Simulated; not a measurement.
# Ca2Cr2O8, PBE: a self-consistent calculation at fixed positions

Program: an electronic-structure code (development build), plane waves with its own PAW datasets. The cell is disordered. It was generated, and needn't be a real material.

## Input

Lengths are in Å, energies in eV and positions fractional. Keys for the starting density, mixing and convergence are left out.

```yaml
crystal:
  lattice:
    - [5.120593, 0.737522, -0.221741]
    - [-2.913574, 4.842258, -0.180799]
    - [-0.191559, -1.032253, 6.347727]
  atoms:
    - { symbol: Ca, position: [0.523245, 0.806864, 0.357478] }
    - { symbol: Ca, position: [0.481342, 0.326352, 0.828277] }
    - { symbol: Cr, position: [0.128738, 0.650702, 0.922711] }
    - { symbol: Cr, position: [0.513065, 0.298752, 0.344713] }
    - { symbol: O, position: [0.004292, 0.559325, 0.415155] }
    - { symbol: O, position: [0.15447, 0.352084, 0.134545] }
    - { symbol: O, position: [0.964766, 0.318299, 0.585977] }
    - { symbol: O, position: [0.830899, 0.607568, 0.174304] }
    - { symbol: O, position: [0.593978, 0.981519, 0.005721] }
    - { symbol: O, position: [0.898089, 0.174341, 0.884959] }
    - { symbol: O, position: [0.210394, 0.843184, 0.633056] }
    - { symbol: O, position: [0.970364, 0.008284, 0.642195] }
kpoints:
  mp_grid: { grid: [4, 4, 3], shift: [0.5, 0.5, 0.0] }
magnetization:
  spin_polarized: false
scf:
  occupations: { method: fermi_dirac }
  lower_state_search: "off"
hamiltonian:
  pseudopotentials: { kind: paw }
  xc: pbe
basis:
  ecutwfc: 420
```

## Result

- Free energy: -14906.1194 eV per cell, -1242.1766 eV per atom (its zero depends on the PAW datasets)
- Energy extrapolated to zero smearing: -14905.8481 eV per cell
- Valence electrons: 96
- k-points at the start of the run: 24
- Spin: not polarised

Electrons near each atom are the smooth valence density's integral over a sphere (radii in Å: Ca 1.40, Cr 1.40, O 0.95). The spheres may overlap, only waves up to 11 Å⁻¹ are summed, and the values aren't ionic charges.

| Atom | Electrons |
|---|---|
| Ca 1 | 8.48 |
| Ca 2 | 8.40 |
| Cr 3 | 12.78 |
| Cr 4 | 12.80 |
| O 5 | 5.32 |
| O 6 | 5.39 |
| O 7 | 5.36 |
| O 8 | 5.44 |
| O 9 | 5.38 |
| O 10 | 5.31 |
| O 11 | 5.42 |
| O 12 | 5.36 |

Long-wave Fourier components of the smooth valence density, as its integral over the cell times exp(-iG·r), in electrons:

| h k l | d, Å | Re | Im |
|---|---|---|---|
| 0 0 1 | 6.266 | 2.08 | -0.94 |
| 0 1 0 | 5.102 | -9.81 | -5.08 |
| 1 0 0 | 4.708 | 3.85 | -3.85 |
| 1 -1 0 | 4.490 | -14.9 | -3.32 |
| 0 1 -1 | 4.431 | -4.22 | -7.32 |
| 1 0 -1 | 4.112 | -4.14 | -17.4 |
| 1 -1 1 | 3.687 | -7.89 | 2.47 |
| 1 -1 -1 | 3.614 | -2.17 | 8.09 |
| 0 1 1 | 3.608 | -2.17 | 11.6 |
| 1 0 1 | 3.491 | 9.48 | 12.0 |
| 0 0 2 | 3.133 | 2.04 | 14.1 |
| 0 1 -2 | 2.957 | -0.21 | 15.3 |
| 1 1 0 | 2.918 | -0.54 | 13.1 |
| 1 1 -1 | 2.905 | -3.12 | -7.40 |

This state isn't known to be the ground state.
